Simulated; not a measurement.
# Li3, r2SCAN: a self-consistent calculation at fixed positions

Program: an electronic-structure code (development build), plane waves with its own PAW datasets. The cell matches entry 9017802 of the Crystallography Open Database, at 1.000 times its volume per atom.

## Input

Lengths are in Å, energies in eV and positions fractional. Keys for the starting density, mixing and convergence are left out.

```yaml
crystal:
  lattice:
    - [1.55057738, 0.89522468, 7.58867871]
    - [-1.55057738, 0.89522468, 7.58867871]
    - [0.0, -1.79044935, 7.58867871]
  atoms:
    - { symbol: Li, position: [0.0, 0.0, 0.0] }
    - { symbol: Li, position: [0.222, 0.222, 0.222] }
    - { symbol: Li, position: [0.778, 0.778, 0.778] }
kpoints:
  mp_grid: { grid: [7, 7, 7], shift: [0.5, 0.5, 0.5] }
magnetization:
  spin_polarized: false
scf:
  occupations: { method: fermi_dirac, width: 0.0423 }
  lower_state_search: "off"
hamiltonian:
  pseudopotentials: { kind: paw }
  xc: r2scan
basis:
  ecutwfc: 500
```

## Result

- Free energy: -615.4360 eV per cell, -205.1453 eV per atom (its zero depends on the PAW datasets)
- Energy extrapolated to zero smearing: -615.4335 eV per cell
- Valence electrons: 9
- k-points at the start of the run: 44
- Spin: not polarised

Electrons near each atom are the smooth valence density's integral over a sphere (radii in Å: Li 1.40). The spheres may overlap, only waves up to 11 Å⁻¹ are summed, and the values aren't ionic charges.

| Atom | Electrons |
|---|---|
| Li 1 | 2.47 |
| Li 2 | 2.47 |
| Li 3 | 2.47 |

Long-wave Fourier components of the smooth valence density, as its integral over the cell times exp(-iG·r), in electrons:

| h k l | d, Å | Re | Im |
|---|---|---|---|
| 2 2 2 | 3.794 | 0.03 | 0.00 |
| 0 0 1 | 2.667 | 2.26 | 0.00 |
| 0 1 0 | 2.667 | 2.26 | 0.00 |
| 1 0 0 | 2.667 | 2.26 | 0.00 |
| 1 1 0 | 2.614 | -1.46 | 0.00 |
| 0 1 1 | 2.614 | -1.46 | 0.00 |
| 1 0 1 | 2.614 | -1.46 | 0.00 |
| 3 3 3 | 2.530 | 4.92 | 0.00 |
| 1 1 2 | 2.429 | 4.10 | 0.00 |
| 1 2 1 | 2.429 | 4.10 | 0.00 |
| 2 1 1 | 2.429 | 4.10 | 0.00 |
| 2 2 1 | 2.313 | 4.06 | 0.00 |
| 1 2 2 | 2.313 | 4.06 | 0.00 |
| 2 1 2 | 2.313 | 4.06 | 0.00 |

This state isn't known to be the ground state.
